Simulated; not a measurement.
# Os4In2, PBEsol +U with spin-orbit coupling: a self-consistent calculation at fixed positions

Program: an electronic-structure code (development build), plane waves with its own PAW datasets. The cell is a known structure type with other elements put in, then strained and with its atoms displaced. It was generated, and needn't be a real material.

## Input

Lengths are in Å, energies in eV and positions fractional. Keys for the starting density, mixing and convergence are left out.

```yaml
crystal:
  lattice:
    - [0.01308, 5.320232, 0.049355]
    - [5.650588, 0.013693, 0.009474]
    - [2.824167, 2.625148, -4.542828]
  atoms:
    - { symbol: Os, position: [0.169638, 0.138943, 0.024372], spin: 2, spin_axis: [0.47397, 0.44057, -0.7624] }
    - { symbol: Os, position: [0.821489, 0.876614, 0.008667], spin: 2, spin_axis: [0.47397, 0.44057, -0.7624] }
    - { symbol: Os, position: [0.269838, 0.625319, 0.006677], spin: 2, spin_axis: [0.47397, 0.44057, -0.7624] }
    - { symbol: Os, position: [0.657696, 0.341406, 0.058195], spin: 2, spin_axis: [0.47397, 0.44057, -0.7624] }
    - { symbol: In, position: [0.226533, 0.251681, 0.515696] }
    - { symbol: In, position: [0.803325, 0.738416, 0.501577] }
kpoints:
  mp_grid: { grid: [4, 4, 4], shift: [0.5, 0.5, 0.0] }
magnetization:
  noncollinear: true
  spin_orbit: true
scf:
  occupations: { method: fermi_dirac }
hamiltonian:
  pseudopotentials: { kind: paw_fr }
  xc: pbesol
  hubbard:
    projectors: all-electron-ortho-atomic
    sites: [{ species: Os, l: d, u_eff: 1.48 }]
basis:
  ecutwfc: 420
```

## Result

- Free energy: -56158.3879 eV per cell, -9359.7313 eV per atom (its zero depends on the PAW datasets)
- Energy extrapolated to zero smearing: -56158.2867 eV per cell
- Valence electrons: 90
- k-points at the start of the run: 64
- Spin: spinor wavefunctions
- Total spin moment of the cell: about (-0.9, 1.2, -1.7) μB

Electrons near each atom are the smooth valence density's integral over a sphere (radii in Å: Os 1.40, In 1.40). The spheres may overlap, only waves up to 11 Å⁻¹ are summed, and the values aren't ionic charges. The spin moments are the program's own, under a smooth weight round each atom that overlaps its neighbours', so an atom can show some of a neighbour's spin and they needn't add up to the total.

| Atom | Electrons | Spin moment (x, y, z), μB |
|---|---|---|
| Os 1 | 14.84 | -0.07, 0.06, -0.22 |
| Os 2 | 14.80 | -0.07, 0.04, -0.29 |
| Os 3 | 14.59 | -0.30, 0.52, -0.38 |
| Os 4 | 14.67 | -0.23, 0.31, -0.42 |
| In 5 | 11.77 | 0.00, 0.01, -0.01 |
| In 6 | 11.64 | 0.00, 0.00, 0.00 |

Eigenvalues of the Hubbard occupation matrices (spin and orbital together):

- Os 1 5d: 0.46 0.54 0.60 0.63 0.68 0.76 0.78 0.80 0.85 0.91
- Os 2 5d: 0.44 0.54 0.61 0.65 0.68 0.76 0.79 0.82 0.84 0.89
- Os 3 5d: 0.37 0.47 0.54 0.64 0.71 0.77 0.81 0.84 0.88 0.92
- Os 4 5d: 0.41 0.51 0.59 0.63 0.70 0.78 0.80 0.84 0.87 0.90

Long-wave Fourier components of the smooth valence density, as its integral over the cell times exp(-iG·r), in electrons:

| h k l | d, Å | Re | Im |
|---|---|---|---|
| 0 1 0 | 4.814 | 0.53 | -2.57 |
| 0 1 1 | 4.800 | -0.95 | -0.65 |
| 1 0 0 | 4.635 | 7.84 | -2.08 |
| 0 0 1 | 4.572 | 28.5 | -6.44 |
| 1 0 1 | 4.562 | 1.69 | -0.31 |
| 1 1 1 | 3.883 | 28.9 | 1.53 |
| 1 -1 0 | 3.864 | 27.4 | -1.96 |
| 1 1 0 | 2.982 | -4.48 | 6.62 |
| 1 -1 -1 | 2.967 | -3.03 | 2.03 |
| 1 1 2 | 2.937 | -7.69 | 3.14 |
| 1 -1 1 | 2.935 | -8.61 | 2.97 |
| 0 2 1 | 2.825 | 11.6 | 0.50 |
| 0 1 -1 | 2.686 | 3.74 | -1.80 |
| 0 1 2 | 2.679 | -5.20 | 1.66 |

This state isn't known to be the ground state.
